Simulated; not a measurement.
# Ti2C6B2N2, a composed functional: a self-consistent calculation at fixed positions

Program: an electronic-structure code (development build), plane waves with its own PAW datasets. The cell is a stack of two films. It was generated, and needn't be a real material.

## Input

Lengths are in Å, energies in eV and positions fractional. Keys for the starting density, mixing and convergence are left out.

```yaml
crystal:
  lattice:
    - [3.432242, -0.003033, -0.004578]
    - [0.793485, 3.213176, -0.004765]
    - [-0.012891, -0.011119, 9.652742]
  atoms:
    - { symbol: Ti, position: [0.212417, 0.545883, 0.159048] }
    - { symbol: Ti, position: [0.899286, 0.202201, 0.377676] }
    - { symbol: C, position: [0.866468, 0.233289, 0.052424] }
    - { symbol: C, position: [0.539379, 0.860782, 0.266091] }
    - { symbol: C, position: [0.210439, 0.782506, 0.663433] }
    - { symbol: C, position: [0.670333, 0.797935, 0.890474] }
    - { symbol: B, position: [0.15547, 0.281058, 0.896099] }
    - { symbol: B, position: [0.676912, 0.262859, 0.661] }
    - { symbol: "N", position: [0.936106, 0.532229, 0.533013] }
    - { symbol: "N", position: [0.374138, 0.042786, 0.534978] }
    - { symbol: C, position: [0.939001, 0.031457, 0.774658] }
    - { symbol: C, position: [0.416419, 0.545986, 0.776311] }
kpoints:
  mp_grid: { grid: [5, 6, 2], shift: [0.0, 0.5, 0.5] }
magnetization:
  spin_polarized: false
scf:
  occupations: { method: fermi_dirac }
  lower_state_search: "off"
hamiltonian:
  pseudopotentials: { kind: paw }
  xc: { exchange: r2scan, correlation: pbe }
basis:
  ecutwfc: 500
```

## Result

- Free energy: -7586.4655 eV per cell, -632.2055 eV per atom (its zero depends on the PAW datasets)
- Energy extrapolated to zero smearing: -7586.3974 eV per cell
- Valence electrons: 64
- k-points at the start of the run: 30
- Spin: not polarised

Electrons near each atom are the smooth valence density's integral over a sphere (radii in Å: Ti 1.40, C 1.06, B 1.15, N 1.02). The spheres may overlap, only waves up to 11 Å⁻¹ are summed, and the values aren't ionic charges.

| Atom | Electrons |
|---|---|
| Ti 1 | 11.14 |
| Ti 2 | 11.24 |
| C 3 | 3.57 |
| C 4 | 3.72 |
| C 5 | 4.31 |
| C 6 | 3.60 |
| B 7 | 2.95 |
| B 8 | 3.53 |
| N 9 | 4.83 |
| N 10 | 4.79 |
| C 11 | 4.44 |
| C 12 | 4.44 |

Long-wave Fourier components of the smooth valence density, as its integral over the cell times exp(-iG·r), in electrons:

| h k l | d, Å | Re | Im |
|---|---|---|---|
| 0 0 1 | 9.653 | -5.23 | -3.27 |
| 0 0 2 | 4.826 | -3.92 | -1.41 |
| 1 0 0 | 3.333 | 7.73 | -1.90 |
| 0 0 3 | 3.218 | -6.21 | -3.00 |
| 0 1 0 | 3.214 | -2.35 | -3.87 |
| 1 0 -1 | 3.152 | -1.56 | 0.51 |
| 1 0 1 | 3.148 | -3.68 | -6.99 |
| 0 1 -1 | 3.051 | -1.62 | 0.70 |
| 0 1 1 | 3.047 | -8.39 | 7.53 |
| 1 0 -2 | 2.745 | 14.1 | 1.38 |
| 1 0 2 | 2.740 | -7.84 | 5.67 |
| 0 1 -2 | 2.678 | -4.72 | -12.6 |
| 0 1 2 | 2.672 | 7.41 | 3.25 |
| 1 1 0 | 2.651 | 3.90 | -1.45 |

This state isn't known to be the ground state.
